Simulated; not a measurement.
# Cl6K2Mn, a composed functional: a self-consistent calculation at fixed positions

Program: an electronic-structure code (development build), plane waves with its own PAW datasets. The cell matches entry 4344121 of the Crystallography Open Database, at 0.967 times its volume per atom.

## Input

Lengths are in Å, energies in eV and positions fractional. Keys for the starting density, mixing and convergence are left out.

```yaml
crystal:
  lattice:
    - [0.0, 4.7685478, 4.7685478]
    - [4.7685478, 0.0, 4.7685478]
    - [4.7685478, 4.7685478, 0.0]
  atoms:
    - { symbol: Cl, position: [0.764, 0.236, 0.236] }
    - { symbol: Cl, position: [0.236, 0.764, 0.236] }
    - { symbol: Cl, position: [0.236, 0.764, 0.764] }
    - { symbol: Cl, position: [0.764, 0.236, 0.764] }
    - { symbol: Cl, position: [0.236, 0.236, 0.764] }
    - { symbol: Cl, position: [0.764, 0.764, 0.236] }
    - { symbol: K, position: [0.25, 0.25, 0.25] }
    - { symbol: K, position: [0.75, 0.75, 0.75] }
    - { symbol: Mn, position: [0.0, 0.0, 0.0] }
kpoints:
  mp_grid: { grid: [3, 3, 3], shift: [0.0, 0.0, 0.0] }
magnetization:
  spin_polarized: false
scf:
  occupations: { method: fermi_dirac }
  lower_state_search: "off"
hamiltonian:
  pseudopotentials: { kind: paw }
  xc:
    exchange: { pbe: { weight: 1.0, kappa: 0.649, mu: 0.2046 } }
    correlation: pbesol
basis:
  ecutwfc: 420
```

## Result

- Free energy: -13445.5515 eV per cell, -1493.9502 eV per atom (its zero depends on the PAW datasets)
- Energy extrapolated to zero smearing: -13445.3800 eV per cell
- Valence electrons: 75
- k-points at the start of the run: 4
- Spin: not polarised

Electrons near each atom are the smooth valence density's integral over a sphere (radii in Å: Cl 1.28, K 1.40, Mn 1.40). The spheres may overlap, only waves up to 11 Å⁻¹ are summed, and the values aren't ionic charges.

| Atom | Electrons |
|---|---|
| Cl 1 | 6.21 |
| Cl 2 | 6.21 |
| Cl 3 | 6.21 |
| Cl 4 | 6.21 |
| Cl 5 | 6.21 |
| Cl 6 | 6.21 |
| K 7 | 7.80 |
| K 8 | 7.80 |
| Mn 9 | 14.97 |

Long-wave Fourier components of the smooth valence density, as its integral over the cell times exp(-iG·r), in electrons:

| h k l | d, Å | Re | Im |
|---|---|---|---|
| 0 0 1 | 5.506 | 16.1 | 0.00 |
| 0 1 0 | 5.506 | 16.1 | 0.00 |
| 1 0 0 | 5.506 | 16.1 | 0.00 |
| 1 1 1 | 5.506 | 16.1 | 0.00 |
| 0 1 1 | 4.769 | 9.81 | 0.00 |
| 1 0 1 | 4.769 | 9.81 | 0.00 |
| 1 1 0 | 4.769 | 9.81 | 0.00 |
| 0 1 -1 | 3.372 | 14.1 | 0.00 |
| 1 0 -1 | 3.372 | 14.1 | 0.00 |
| 1 1 2 | 3.372 | 14.1 | 0.00 |
| 1 2 1 | 3.372 | 14.1 | 0.00 |
| 1 -1 0 | 3.372 | 14.1 | 0.00 |
| 2 1 1 | 3.372 | 14.1 | 0.00 |
| 0 1 2 | 2.876 | 9.44 | 0.00 |

This state isn't known to be the ground state.
